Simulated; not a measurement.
# Sn2Ti2Pt2Ga, r2SCAN: a self-consistent calculation at fixed positions

Program: an electronic-structure code (development build), plane waves with its own PAW datasets. The cell is a crystal's, with a point defect. It was generated, and needn't be a real material.

## Input

Lengths are in Å, energies in eV and positions fractional. Keys for the starting density, mixing and convergence are left out.

```yaml
crystal:
  lattice:
    - [-6.384541, 3.328849, 3.307287]
    - [3.152458, -0.009021, 3.236683]
    - [3.132356, 3.19794, 0.01108]
  atoms:
    - { symbol: Sn, position: [0.276922, 0.713072, 0.75755] }
    - { symbol: Sn, position: [0.750326, 0.24056, 0.267409] }
    - { symbol: Ti, position: [0.013137, 0.048578, 0.006492] }
    - { symbol: Ti, position: [0.51233, 0.500819, 0.508177] }
    - { symbol: Pt, position: [0.12889, 0.352921, 0.392275] }
    - { symbol: Pt, position: [0.646618, 0.877593, 0.869784] }
    - { symbol: Ga, position: [0.841646, 0.602131, 0.712032] }
kpoints:
  mp_grid: { grid: [3, 5, 5], shift: [0.0, 0.0, 0.0] }
magnetization:
  spin_polarized: false
scf:
  occupations: { method: tetrahedron }
  lower_state_search: "off"
hamiltonian:
  pseudopotentials: { kind: paw }
  xc: r2scan
basis:
  ecutwfc: 500
```

## Result

- Free energy: -45952.3383 eV per cell, -6564.6198 eV per atom (its zero depends on the PAW datasets)
- Valence electrons: 101
- k-points at the start of the run: 38
- Spin: not polarised

Electrons near each atom are the smooth valence density's integral over a sphere (radii in Å: Sn 1.40, Ti 1.40, Pt 1.40, Ga 1.40). The spheres may overlap, only waves up to 11 Å⁻¹ are summed, and the values aren't ionic charges.

| Atom | Electrons |
|---|---|
| Sn 1 | 12.29 |
| Sn 2 | 12.54 |
| Ti 3 | 10.80 |
| Ti 4 | 10.76 |
| Pt 5 | 17.11 |
| Pt 6 | 17.25 |
| Ga 7 | 12.42 |

Long-wave Fourier components of the smooth valence density, as its integral over the cell times exp(-iG·r), in electrons:

| h k l | d, Å | Re | Im |
|---|---|---|---|
| 1 0 0 | 7.545 | 5.92 | 11.4 |
| 0 1 0 | 3.891 | -8.84 | 1.99 |
| 0 0 1 | 3.856 | -4.34 | 11.5 |
| 1 -1 -1 | 3.809 | -5.74 | 2.64 |
| 2 0 0 | 3.773 | -10.3 | -15.7 |
| 1 -1 0 | 3.710 | 2.49 | 21.0 |
| 0 1 1 | 3.695 | -7.21 | 11.7 |
| 1 0 -1 | 3.679 | 5.79 | 17.6 |
| 1 1 0 | 3.251 | 0.04 | -5.47 |
| 1 0 1 | 3.232 | 0.21 | 1.12 |
| 2 -1 -1 | 3.167 | 2.02 | -5.95 |
| 1 1 1 | 2.978 | 3.06 | -8.48 |
| 2 -1 0 | 2.957 | 11.4 | -2.92 |
| 2 0 -1 | 2.940 | 9.62 | 4.26 |

This state isn't known to be the ground state.
